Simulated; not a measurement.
# Ti4S3, BLYP: a self-consistent calculation at fixed positions

Program: an electronic-structure code (development build), plane waves with its own PAW datasets. The cell is a crystal's, with a point defect. It was generated, and needn't be a real material.

## Input

Lengths are in Å, energies in eV and positions fractional. Keys for the starting density, mixing and convergence are left out.

```yaml
crystal:
  lattice:
    - [4.896311, 2.835139, 0.008417]
    - [-1.634768, 2.839754, 0.008285]
    - [3.265669, 0.016495, 6.410766]
  atoms:
    - { symbol: Ti, position: [0.9882, 0.780858, 0.270308] }
    - { symbol: Ti, position: [0.527624, 0.225973, 0.265415] }
    - { symbol: Ti, position: [0.472852, 0.919287, 0.770402] }
    - { symbol: Ti, position: [0.988951, 0.396598, 0.72075] }
    - { symbol: S, position: [0.022656, 0.94085, 0.001125] }
    - { symbol: S, position: [0.508396, 0.53635, 0.992544] }
    - { symbol: S, position: [0.73639, 0.334717, 0.503459] }
kpoints:
  mp_grid: { grid: [4, 6, 3], shift: [0.5, 0.5, 0.5] }
magnetization:
  spin_polarized: false
scf:
  occupations: { method: fermi_dirac }
  lower_state_search: "off"
hamiltonian:
  pseudopotentials: { kind: paw }
  xc: blyp
basis:
  ecutwfc: 420
```

## Result

- Free energy: -12748.1951 eV per cell, -1821.1707 eV per atom (its zero depends on the PAW datasets)
- Energy extrapolated to zero smearing: -12748.0845 eV per cell
- Valence electrons: 66
- k-points at the start of the run: 36
- Spin: not polarised

Electrons near each atom are the smooth valence density's integral over a sphere (radii in Å: Ti 1.40, S 1.32). The spheres may overlap, only waves up to 11 Å⁻¹ are summed, and the values aren't ionic charges.

| Atom | Electrons |
|---|---|
| Ti 1 | 11.44 |
| Ti 2 | 10.83 |
| Ti 3 | 11.23 |
| Ti 4 | 10.79 |
| S 5 | 5.79 |
| S 6 | 5.68 |
| S 7 | 5.81 |

Long-wave Fourier components of the smooth valence density, as its integral over the cell times exp(-iG·r), in electrons:

| h k l | d, Å | Re | Im |
|---|---|---|---|
| 0 0 1 | 6.411 | 2.02 | 0.18 |
| 1 0 1 | 5.182 | 0.32 | -5.84 |
| 1 0 0 | 5.171 | -0.17 | 5.56 |
| 1 0 2 | 3.415 | 0.17 | -3.12 |
| 1 0 -1 | 3.405 | -5.26 | -3.59 |
| 0 0 2 | 3.205 | -20.8 | 2.84 |
| 0 1 0 | 3.179 | 1.74 | -1.56 |
| 0 1 -1 | 3.171 | 2.16 | 7.47 |
| 1 1 0 | 2.839 | -2.76 | 3.86 |
| 1 -1 1 | 2.832 | -12.6 | -10.3 |
| 2 0 1 | 2.829 | 0.58 | -0.34 |
| 0 1 1 | 2.607 | 3.01 | 2.02 |
| 1 1 1 | 2.601 | 23.2 | -11.0 |
| 0 1 -2 | 2.594 | -1.28 | -3.51 |

This state isn't known to be the ground state.
